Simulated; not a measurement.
# O, PBE: a self-consistent calculation at fixed positions

Program: an electronic-structure code (development build), plane waves with its own PAW datasets. The system is an isolated atom, molecule or cluster in a periodic box.

## Input

Lengths are in Å, energies in eV and positions fractional. Keys for the starting density, mixing and convergence are left out.

```yaml
crystal:
  lattice:
    - [6.53801, 0.0, 0.0]
    - [0.0, 7.999541, 0.0]
    - [0.0, 0.0, 9.600776]
  atoms:
    - { symbol: O, position: [0.489274, 0.960398, 0.250382] }
kpoints:
  mp_grid: { grid: [1, 1, 1], shift: [0.0, 0.0, 0.0] }
magnetization:
  spin_polarized: false
scf:
  occupations: { method: fermi_dirac }
  lower_state_search: "off"
hamiltonian:
  pseudopotentials: { kind: paw }
  xc: pbe
basis:
  ecutwfc: 420
```

## Result

- Free energy: -560.3371 eV per cell, -560.3371 eV per atom (its zero depends on the PAW datasets)
- Energy extrapolated to zero smearing: -560.1462 eV per cell
- Valence electrons: 6
- k-points at the start of the run: 1
- Spin: not polarised

Electrons near each atom are the smooth valence density's integral over a sphere (radii in Å: O 0.95). The spheres may overlap, only waves up to 11 Å⁻¹ are summed, and the values aren't ionic charges.

| Atom | Electrons |
|---|---|
| O 1 | 5.00 |

Long-wave Fourier components of the smooth valence density, as its integral over the cell times exp(-iG·r), in electrons:

| h k l | d, Å | Re | Im |
|---|---|---|---|
| 0 0 1 | 9.601 | -0.01 | -5.77 |
| 0 1 0 | 8.000 | 5.50 | 1.40 |
| 1 0 0 | 6.538 | -5.51 | -0.37 |
| 0 1 1 | 6.146 | 1.33 | -5.30 |
| 0 1 -1 | 6.146 | -1.36 | 5.30 |
| 1 0 1 | 5.404 | -0.35 | 5.32 |
| 1 0 -1 | 5.404 | 0.37 | -5.31 |
| 1 1 0 | 5.062 | -4.98 | -1.63 |
| 1 -1 0 | 5.062 | -5.15 | 0.95 |
| 0 0 2 | 4.800 | -5.16 | 0.02 |
| 1 1 1 | 4.478 | -1.56 | 4.81 |
| 1 1 -1 | 4.478 | 1.58 | -4.80 |
| 1 -1 1 | 4.478 | 0.92 | 4.97 |
| 1 -1 -1 | 4.478 | -0.90 | -4.97 |

This state isn't known to be the ground state.
